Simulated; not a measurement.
# Ba2H2Cl2, PBE: a self-consistent calculation at fixed positions

Program: an electronic-structure code (development build), plane waves with its own PAW datasets. The cell is a known structure type with other elements put in, then strained and with its atoms displaced. It was generated, and needn't be a real material.

## Input

Lengths are in Å, energies in eV and positions fractional. Keys for the starting density, mixing and convergence are left out.

```yaml
crystal:
  lattice:
    - [4.530937, -0.020817, 0.076468]
    - [-0.020817, 4.572469, -0.020238]
    - [0.124602, -0.032976, 7.2352]
  atoms:
    - { symbol: Ba, position: [0.01246, 0.548834, 0.211271] }
    - { symbol: Ba, position: [0.412994, 0.027277, 0.806521] }
    - { symbol: H, position: [0.009352, 0.967447, 0.979348] }
    - { symbol: H, position: [0.551966, 0.454721, 0.019185] }
    - { symbol: Cl, position: [0.940601, 0.514408, 0.708502] }
    - { symbol: Cl, position: [0.495564, 0.985885, 0.29632] }
kpoints:
  mp_grid: { grid: [4, 4, 3], shift: [0.5, 0.0, 0.5] }
magnetization:
  spin_polarized: false
scf:
  occupations: { method: fermi_dirac }
  lower_state_search: "off"
hamiltonian:
  pseudopotentials: { kind: paw }
  xc: pbe
basis:
  ecutwfc: 420
```

## Result

- Free energy: -14098.4498 eV per cell, -2349.7416 eV per atom (its zero depends on the PAW datasets)
- Energy extrapolated to zero smearing: -14098.4498 eV per cell
- Valence electrons: 36
- k-points at the start of the run: 24
- Spin: not polarised

Electrons near each atom are the smooth valence density's integral over a sphere (radii in Å: Ba 1.40, H 0.66, Cl 1.28). The spheres may overlap, only waves up to 11 Å⁻¹ are summed, and the values aren't ionic charges.

| Atom | Electrons |
|---|---|
| Ba 1 | 7.34 |
| Ba 2 | 7.36 |
| H 3 | 0.67 |
| H 4 | 0.64 |
| Cl 5 | 6.21 |
| Cl 6 | 6.23 |

Long-wave Fourier components of the smooth valence density, as its integral over the cell times exp(-iG·r), in electrons:

| h k l | d, Å | Re | Im |
|---|---|---|---|
| 0 0 1 | 7.232 | 3.41 | -0.20 |
| 0 1 0 | 4.572 | 0.21 | 1.67 |
| 1 0 0 | 4.529 | 0.51 | -1.45 |
| 1 0 1 | 3.898 | 0.28 | -0.99 |
| 0 1 -1 | 3.880 | -1.77 | -0.68 |
| 0 1 1 | 3.849 | 2.65 | 0.16 |
| 1 0 -1 | 3.781 | -0.28 | -1.38 |
| 0 0 2 | 3.616 | -13.3 | 1.05 |
| 1 -1 0 | 3.232 | -12.6 | -5.66 |
| 1 1 0 | 3.203 | -13.0 | -1.40 |
| 1 -1 1 | 2.985 | 4.76 | -0.17 |
| 1 1 1 | 2.949 | 4.59 | 0.51 |
| 1 -1 -1 | 2.918 | -1.24 | -2.34 |
| 1 1 -1 | 2.910 | -1.06 | 0.18 |

This state isn't known to be the ground state.
